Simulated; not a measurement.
# V4Co4O4, a composed functional: a self-consistent calculation at fixed positions

Program: an electronic-structure code (development build), plane waves with its own PAW datasets. The cell is a known structure type with other elements put in, then strained and with its atoms displaced. It was generated, and needn't be a real material.

## Input

Lengths are in Å, energies in eV and positions fractional. Keys for the starting density, mixing and convergence are left out.

```yaml
crystal:
  lattice:
    - [5.505126, 0.018631, 0.020014]
    - [0.011255, 3.327052, 0.027086]
    - [0.023048, 0.051635, 6.28664]
  atoms:
    - { symbol: V, position: [0.033303, 0.217777, 0.843409] }
    - { symbol: V, position: [0.485117, 0.699789, 0.327893] }
    - { symbol: V, position: [0.523589, 0.243263, 0.682629] }
    - { symbol: V, position: [0.947963, 0.774565, 0.164165] }
    - { symbol: Co, position: [0.124231, 0.229451, 0.445499] }
    - { symbol: Co, position: [0.367693, 0.720117, 0.945042] }
    - { symbol: Co, position: [0.647924, 0.250926, 0.051289] }
    - { symbol: Co, position: [0.896769, 0.715346, 0.557105] }
    - { symbol: O, position: [0.279803, 0.259487, 0.124134] }
    - { symbol: O, position: [0.25807, 0.756832, 0.640609] }
    - { symbol: O, position: [0.78569, 0.254881, 0.391282] }
    - { symbol: O, position: [0.737968, 0.743449, 0.875295] }
kpoints:
  mp_grid: { grid: [3, 5, 3], shift: [0.5, 0.0, 0.0] }
magnetization:
  spin_polarized: false
scf:
  occupations: { method: methfessel_paxton, width: 0.0247 }
  lower_state_search: "off"
hamiltonian:
  pseudopotentials: { kind: paw }
  xc:
    exchange: { pbe: { weight: 1.0, kappa: 1.288, mu: 0.2632 } }
    correlation: pbe
basis:
  ecutwfc: 420
```

## Result

- Free energy: -34589.9665 eV per cell, -2882.4972 eV per atom (its zero depends on the PAW datasets)
- Energy extrapolated to zero smearing: -34589.9662 eV per cell
- Valence electrons: 144
- k-points at the start of the run: 23
- Spin: not polarised

Electrons near each atom are the smooth valence density's integral over a sphere (radii in Å: V 1.40, Co 1.39, O 0.95). The spheres may overlap, only waves up to 11 Å⁻¹ are summed, and the values aren't ionic charges.

| Atom | Electrons |
|---|---|
| V 1 | 12.51 |
| V 2 | 12.33 |
| V 3 | 12.41 |
| V 4 | 12.50 |
| Co 5 | 17.53 |
| Co 6 | 17.56 |
| Co 7 | 17.51 |
| Co 8 | 17.52 |
| O 9 | 5.66 |
| O 10 | 5.68 |
| O 11 | 5.69 |
| O 12 | 5.70 |

Long-wave Fourier components of the smooth valence density, as its integral over the cell times exp(-iG·r), in electrons:

| h k l | d, Å | Re | Im |
|---|---|---|---|
| 0 0 1 | 6.286 | 2.41 | 1.40 |
| 1 0 0 | 5.505 | 2.51 | 1.25 |
| 1 0 1 | 4.156 | -17.0 | 1.43 |
| 1 0 -1 | 4.127 | -23.2 | 2.79 |
| 0 1 0 | 3.327 | -3.36 | -0.83 |
| 0 0 2 | 3.143 | 22.3 | 1.16 |
| 0 1 1 | 2.960 | 0.77 | 0.82 |
| 0 1 -1 | 2.921 | 1.55 | -0.93 |
| 1 1 0 | 2.856 | 6.21 | -1.34 |
| 1 -1 0 | 2.839 | 4.95 | -0.56 |
| 2 0 0 | 2.752 | 11.8 | 3.82 |
| 1 0 2 | 2.738 | 16.0 | 0.05 |
| 1 0 -2 | 2.721 | -5.72 | 0.75 |
| 1 1 1 | 2.618 | 18.9 | 2.97 |

This state isn't known to be the ground state.
